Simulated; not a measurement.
# PdCs2I6, PBE: a self-consistent calculation at fixed positions

Program: an electronic-structure code (development build), plane waves with its own PAW datasets. The cell is strained, with displaced atoms. It was generated, and needn't be a real material.

## Input

Lengths are in Å, energies in eV and positions fractional. Keys for the starting density, mixing and convergence are left out.

```yaml
crystal:
  lattice:
    - [-0.070195, 5.866662, 5.499074]
    - [5.581962, -0.057004, 5.485883]
    - [5.476518, 5.748026, 0.048441]
  atoms:
    - { symbol: Pd, position: [0.995841, 0.981594, 0.007398] }
    - { symbol: Cs, position: [0.250466, 0.240511, 0.260888] }
    - { symbol: Cs, position: [0.746637, 0.788574, 0.729953] }
    - { symbol: I, position: [0.713663, 0.28528, 0.255512] }
    - { symbol: I, position: [0.261466, 0.770559, 0.245279] }
    - { symbol: I, position: [0.192783, 0.815068, 0.763744] }
    - { symbol: I, position: [0.76314, 0.239296, 0.741846] }
    - { symbol: I, position: [0.259038, 0.258496, 0.774944] }
    - { symbol: I, position: [0.795421, 0.722929, 0.209474] }
kpoints:
  mp_grid: { grid: [3, 3, 3], shift: [0.0, 0.0, 0.5] }
magnetization:
  spin_polarized: false
scf:
  occupations: { method: fermi_dirac, width: 0.0114 }
  lower_state_search: "off"
hamiltonian:
  pseudopotentials: { kind: paw }
  xc: pbe
basis:
  ecutwfc: 420
```

## Result

- Free energy: -63397.1877 eV per cell, -7044.1320 eV per atom (its zero depends on the PAW datasets)
- Energy extrapolated to zero smearing: -63397.1874 eV per cell
- Valence electrons: 138
- k-points at the start of the run: 14
- Spin: not polarised

Electrons near each atom are the smooth valence density's integral over a sphere (radii in Å: Pd 1.40, Cs 1.40, I 1.40). The spheres may overlap, only waves up to 11 Å⁻¹ are summed, and the values aren't ionic charges.

| Atom | Electrons |
|---|---|
| Pd 1 | 17.38 |
| Cs 2 | 6.69 |
| Cs 3 | 6.69 |
| I 4 | 15.04 |
| I 5 | 15.05 |
| I 6 | 15.28 |
| I 7 | 15.04 |
| I 8 | 15.04 |
| I 9 | 15.11 |

Long-wave Fourier components of the smooth valence density, as its integral over the cell times exp(-iG·r), in electrons:

| h k l | d, Å | Re | Im |
|---|---|---|---|
| 1 0 0 | 6.559 | 21.5 | 0.36 |
| 0 1 0 | 6.540 | 20.4 | 0.42 |
| 1 1 1 | 6.457 | 8.00 | 1.89 |
| 0 0 1 | 6.383 | 21.3 | -0.55 |
| 1 0 1 | 5.833 | 30.8 | 3.46 |
| 0 1 1 | 5.562 | 32.1 | 15.5 |
| 1 1 0 | 5.468 | 31.5 | 2.77 |
| 1 -1 0 | 4.089 | 1.66 | -18.9 |
| 2 1 1 | 4.012 | -1.36 | 15.9 |
| 0 1 -1 | 3.967 | -2.97 | -3.49 |
| 1 1 2 | 3.965 | -3.48 | 4.28 |
| 1 2 1 | 3.912 | 0.24 | 8.76 |
| 1 0 -1 | 3.886 | 1.21 | -5.44 |
| 2 0 1 | 3.520 | 16.4 | 1.19 |

This state isn't known to be the ground state.
